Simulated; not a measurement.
# RbPb, HSE06 with spin-orbit coupling: a self-consistent calculation at fixed positions

Program: an electronic-structure code (development build), plane waves with its own PAW datasets. The cell is a known structure type with other elements put in, at an estimated volume. It was generated, and needn't be a real material.

## Input

Lengths are in Å, energies in eV and positions fractional. Keys for the starting density, mixing and convergence are left out.

```yaml
crystal:
  lattice:
    - [5.095088, 0.0, 0.0]
    - [0.0, 5.095088, 0.0]
    - [0.0, 0.0, 5.095088]
  atoms:
    - { symbol: Rb, position: [0.0, 0.0, 0.0] }
    - { symbol: Pb, position: [0.5, 0.5, 0.5] }
kpoints:
  mp_grid: { grid: [2, 2, 2], shift: [0, 0, 0] }
magnetization:
  noncollinear: true
  spin_orbit: true
scf:
  occupations: { method: fermi_dirac, width: 0.0119 }
hamiltonian:
  pseudopotentials: { kind: paw_fr }
  xc: hse06
basis:
  ecutwfc: 420
```

## Result

The hybrid ran on the mesh above. Its free energy and density were then corrected to a 4×4×4 mesh, by adding the change that a PBE run showed between the two meshes.

- Free energy: -15189.3446 eV per cell, -7594.6723 eV per atom (its zero depends on the PAW datasets)
- Valence electrons: 23
- k-points at the start of the run: 4
- Spin: spinor wavefunctions, with every site's spin moment under 0.01 μB

Electrons near each atom are the smooth valence density's integral over a sphere (radii in Å: Rb 1.40, Pb 1.40). The spheres may overlap, only waves up to 11 Å⁻¹ are summed, and the values aren't ionic charges.

| Atom | Electrons |
|---|---|
| Rb 1 | 7.43 |
| Pb 2 | 11.94 |

Long-wave Fourier components of the smooth valence density, as the integral over the cell of the density times exp(-iG·r), in electrons:

| h k l | d, Å | Re | Im |
|---|---|---|---|
| 0 0 1 | 5.095 | -4.54 | 0.00 |
| 0 1 0 | 5.095 | -4.54 | 0.00 |
| 1 0 0 | 5.095 | -4.54 | 0.00 |
| 0 1 1 | 3.603 | 13.9 | 0.00 |
| 0 1 -1 | 3.603 | 13.9 | 0.00 |
| 1 0 1 | 3.603 | 13.9 | 0.00 |
| 1 0 -1 | 3.603 | 13.9 | 0.00 |
| 1 1 0 | 3.603 | 13.9 | 0.00 |
| 1 -1 0 | 3.603 | 13.9 | 0.00 |
| 1 1 1 | 2.942 | -3.19 | 0.00 |
| 1 1 -1 | 2.942 | -3.19 | 0.00 |
| 1 -1 1 | 2.942 | -3.19 | 0.00 |
| 1 -1 -1 | 2.942 | -3.19 | 0.00 |
| 0 0 2 | 2.547 | 9.48 | 0.00 |

A later search on this cell and these settings reached a state 10 meV per atom lower, so the state above isn't the ground state.
